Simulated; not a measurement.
# Pd2BGeTe4, PBE: a self-consistent calculation at fixed positions

Program: an electronic-structure code (development build), plane waves with its own PAW datasets. The cell is a known structure type with other elements put in, at an estimated volume. It was generated, and needn't be a real material.

## Input

Lengths are in Å, energies in eV and positions fractional. Keys for the starting density, mixing and convergence are left out.

```yaml
crystal:
  lattice:
    - [-3.988987, 3.988987, 3.306979]
    - [3.988987, -3.988987, 3.306979]
    - [3.988987, 3.988987, -3.306979]
  atoms:
    - { symbol: Pd, position: [0.5, 0.0, 0.5] }
    - { symbol: Pd, position: [0.0, 0.5, 0.5] }
    - { symbol: B, position: [0.5, 0.5, 0.0] }
    - { symbol: Ge, position: [0.0, 0.0, 0.0] }
    - { symbol: Te, position: [0.40448, 0.40448, 0.34576] }
    - { symbol: Te, position: [0.59552, 0.94128, 0.0] }
    - { symbol: Te, position: [0.05872, 0.05872, 0.65424] }
    - { symbol: Te, position: [0.94128, 0.59552, 0.0] }
kpoints:
  mp_grid: { grid: [4, 4, 3], shift: [0.0, 0.0, 0.0] }
magnetization:
  spin_polarized: false
scf:
  occupations: { method: gaussian, width: 0.0285 }
  lower_state_search: "off"
hamiltonian:
  pseudopotentials: { kind: paw }
  xc: pbe
basis:
  ecutwfc: 420
```

## Result

- Free energy: -46311.8947 eV per cell, -5788.9868 eV per atom (its zero depends on the PAW datasets)
- Energy extrapolated to zero smearing: -46311.8922 eV per cell
- Valence electrons: 117
- k-points at the start of the run: 17
- Spin: not polarised

Electrons near each atom are the smooth valence density's integral over a sphere (radii in Å: Pd 1.40, B 1.15, Ge 1.40, Te 1.40). The spheres may overlap, only waves up to 11 Å⁻¹ are summed, and the values aren't ionic charges.

| Atom | Electrons |
|---|---|
| Pd 1 | 16.89 |
| Pd 2 | 16.89 |
| B 3 | 2.17 |
| Ge 4 | 13.31 |
| Te 5 | 14.04 |
| Te 6 | 14.04 |
| Te 7 | 14.04 |
| Te 8 | 14.04 |

Long-wave Fourier components of the smooth valence density, as its integral over the cell times exp(-iG·r), in electrons:

| h k l | d, Å | Re | Im |
|---|---|---|---|
| 0 0 1 | 5.641 | -5.38 | 0.00 |
| 1 -1 0 | 5.641 | -5.35 | 0.00 |
| 0 1 0 | 5.092 | 12.5 | 0.00 |
| 0 1 -1 | 5.092 | 12.5 | 0.00 |
| 1 0 0 | 5.092 | 12.5 | 0.00 |
| 1 0 -1 | 5.092 | 12.5 | 0.00 |
| 1 -1 1 | 3.989 | 14.8 | 0.00 |
| 1 -1 -1 | 3.989 | 14.8 | 0.00 |
| 1 1 -1 | 3.307 | -2.86 | 0.00 |
| 2 -1 -1 | 3.140 | 7.38 | -28.2 |
| 0 1 1 | 3.140 | 7.38 | 28.2 |
| 0 1 -2 | 3.140 | 7.38 | 28.2 |
| 1 0 1 | 3.140 | 7.38 | 28.2 |
| 1 0 -2 | 3.140 | 7.38 | 28.2 |

This state isn't known to be the ground state.
